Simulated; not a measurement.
# In2S4Tl2, ωPBEh: a self-consistent calculation at fixed positions

Program: an electronic-structure code (development build), plane waves with its own PAW datasets. The cell is a known structure type with other elements put in, then strained and with its atoms displaced. It was generated, and needn't be a real material.

## Input

Lengths are in Å, energies in eV and positions fractional. Keys for the starting density, mixing and convergence are left out.

```yaml
crystal:
  lattice:
    - [-3.985804, 3.991115, 3.382009]
    - [3.985115, -3.988306, 3.377882]
    - [3.989998, 3.9925, -3.378694]
  atoms:
    - { symbol: In, position: [0.755437, 0.257781, 0.494432] }
    - { symbol: In, position: [0.246503, 0.759538, 0.488746] }
    - { symbol: S, position: [0.667165, 0.18775, 0.853742] }
    - { symbol: S, position: [0.178641, 0.33359, 0.496985] }
    - { symbol: S, position: [0.329582, 0.83225, 0.15921] }
    - { symbol: S, position: [0.817768, 0.672973, 0.496754] }
    - { symbol: Tl, position: [0.269636, 0.259575, 0.004838] }
    - { symbol: Tl, position: [0.76206, 0.737621, 0.007741] }
kpoints:
  mp_grid: { grid: [2, 2, 2], shift: [0, 0, 0] }
magnetization:
  spin_polarized: false
scf:
  occupations: { method: cold, width: 0.0246 }
hamiltonian:
  pseudopotentials: { kind: paw }
  xc: wpbeh
basis:
  ecutwfc: 420
```

## Result

The hybrid ran on the mesh above. Its free energy and density were then corrected to a 4×4×3 mesh, by adding the change that a PBE run showed between the two meshes.

- Free energy: -37686.0502 eV per cell, -4710.7563 eV per atom (its zero depends on the PAW datasets)
- Valence electrons: 76
- k-points at the start of the run: 8
- Spin: not polarised

Electrons near each atom are the smooth valence density's integral over a sphere (radii in Å: In 1.40, S 1.32, Tl 1.40). The spheres may overlap, only waves up to 11 Å⁻¹ are summed, and the values aren't ionic charges.

| Atom | Electrons |
|---|---|
| In 1 | 11.34 |
| In 2 | 11.35 |
| S 3 | 5.20 |
| S 4 | 5.21 |
| S 5 | 5.26 |
| S 6 | 5.23 |
| Tl 7 | 11.13 |
| Tl 8 | 11.13 |

Long-wave Fourier components of the smooth valence density, as the integral over the cell of the density times exp(-iG·r), in electrons:

| h k l | d, Å | Re | Im |
|---|---|---|---|
| 0 0 1 | 5.645 | -4.46 | -2.35 |
| 1 -1 0 | 5.639 | -4.40 | -3.80 |
| 1 0 0 | 5.161 | -0.50 | 0.04 |
| 1 0 -1 | 5.157 | -0.78 | 0.33 |
| 0 1 -1 | 5.157 | -2.07 | -0.11 |
| 0 1 0 | 5.156 | -1.70 | -0.21 |
| 1 -1 1 | 3.992 | 27.1 | -1.09 |
| 1 -1 -1 | 3.988 | 26.7 | -1.84 |
| 1 1 -1 | 3.380 | -18.8 | 2.39 |
| 1 0 1 | 3.158 | -9.13 | 0.08 |
| 0 1 -2 | 3.157 | -9.15 | -0.15 |
| 2 -1 0 | 3.157 | 8.11 | 0.43 |
| 0 1 1 | 3.156 | 7.82 | -0.58 |
| 1 0 -2 | 3.156 | 7.43 | 0.51 |

This state isn't known to be the ground state.
